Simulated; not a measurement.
# Bi2Ag2K4, r2SCAN: a self-consistent calculation at fixed positions

Program: an electronic-structure code (development build), plane waves with its own PAW datasets. The cell is a slab in vacuum. It was generated, and needn't be a real material.

## Input

Lengths are in Å, energies in eV and positions fractional. Keys for the starting density, mixing and convergence are left out.

```yaml
crystal:
  lattice:
    - [6.79546, 0.0, 0.0]
    - [-0.011859, 6.380935, 0.0]
    - [0.0, 0.0, 22.37720921]
  atoms:
    - { symbol: Bi, position: [0.783214, 0.761708, 0.37985076] }
    - { symbol: Bi, position: [0.375153, 0.25896, 0.54522869] }
    - { symbol: Ag, position: [0.579627, 0.985221, 0.45484532] }
    - { symbol: Ag, position: [0.578792, 0.49002, 0.46365057] }
    - { symbol: K, position: [0.111917, 0.760609, 0.51577418] }
    - { symbol: K, position: [0.058084, 0.242191, 0.41013056] }
    - { symbol: K, position: [0.873964, 0.270262, 0.60223373] }
    - { symbol: K, position: [0.534425, 0.76591, 0.62014924] }
kpoints:
  mp_grid: { grid: [3, 3, 1], shift: [0.5, 0.5, 0.0] }
magnetization:
  spin_polarized: false
scf:
  occupations: { method: fermi_dirac }
  lower_state_search: "off"
hamiltonian:
  pseudopotentials: { kind: paw }
  xc: r2scan
efield:
  axis: 3
  dipole_correction: true
basis:
  ecutwfc: 500
```

## Result

- Free energy: -46200.5034 eV per cell, -5775.0629 eV per atom (its zero depends on the PAW datasets)
- Energy extrapolated to zero smearing: -46200.4278 eV per cell
- Valence electrons: 104
- k-points at the start of the run: 5
- Spin: not polarised

Electrons near each atom are the smooth valence density's integral over a sphere (radii in Å: Bi 1.40, Ag 1.40, K 1.40). The spheres may overlap, only waves up to 11 Å⁻¹ are summed, and the values aren't ionic charges.

| Atom | Electrons |
|---|---|
| Bi 1 | 12.88 |
| Bi 2 | 12.93 |
| Ag 3 | 18.04 |
| Ag 4 | 18.00 |
| K 5 | 7.82 |
| K 6 | 7.80 |
| K 7 | 7.81 |
| K 8 | 7.81 |

Long-wave Fourier components of the smooth valence density, as its integral over the cell times exp(-iG·r), in electrons:

| h k l | d, Å | Re | Im |
|---|---|---|---|
| 0 0 1 | 22.377 | -91.3 | -8.14 |
| 0 0 2 | 11.189 | 59.9 | 14.1 |
| 0 0 3 | 7.459 | -24.6 | -16.7 |
| 1 0 0 | 6.795 | -26.5 | 19.5 |
| 1 0 1 | 6.502 | 36.1 | -16.5 |
| 1 0 -1 | 6.502 | 15.4 | -12.9 |
| 0 1 0 | 6.381 | 0.83 | 0.39 |
| 0 1 1 | 6.136 | 7.04 | 0.03 |
| 0 1 -1 | 6.136 | -7.61 | 3.95 |
| 1 0 2 | 5.808 | -40.9 | 3.39 |
| 1 0 -2 | 5.808 | -6.64 | 2.96 |
| 0 0 4 | 5.594 | -0.84 | 16.6 |
| 0 1 2 | 5.543 | -12.3 | -3.60 |
| 0 1 -2 | 5.543 | 10.2 | -10.1 |

This state isn't known to be the ground state.
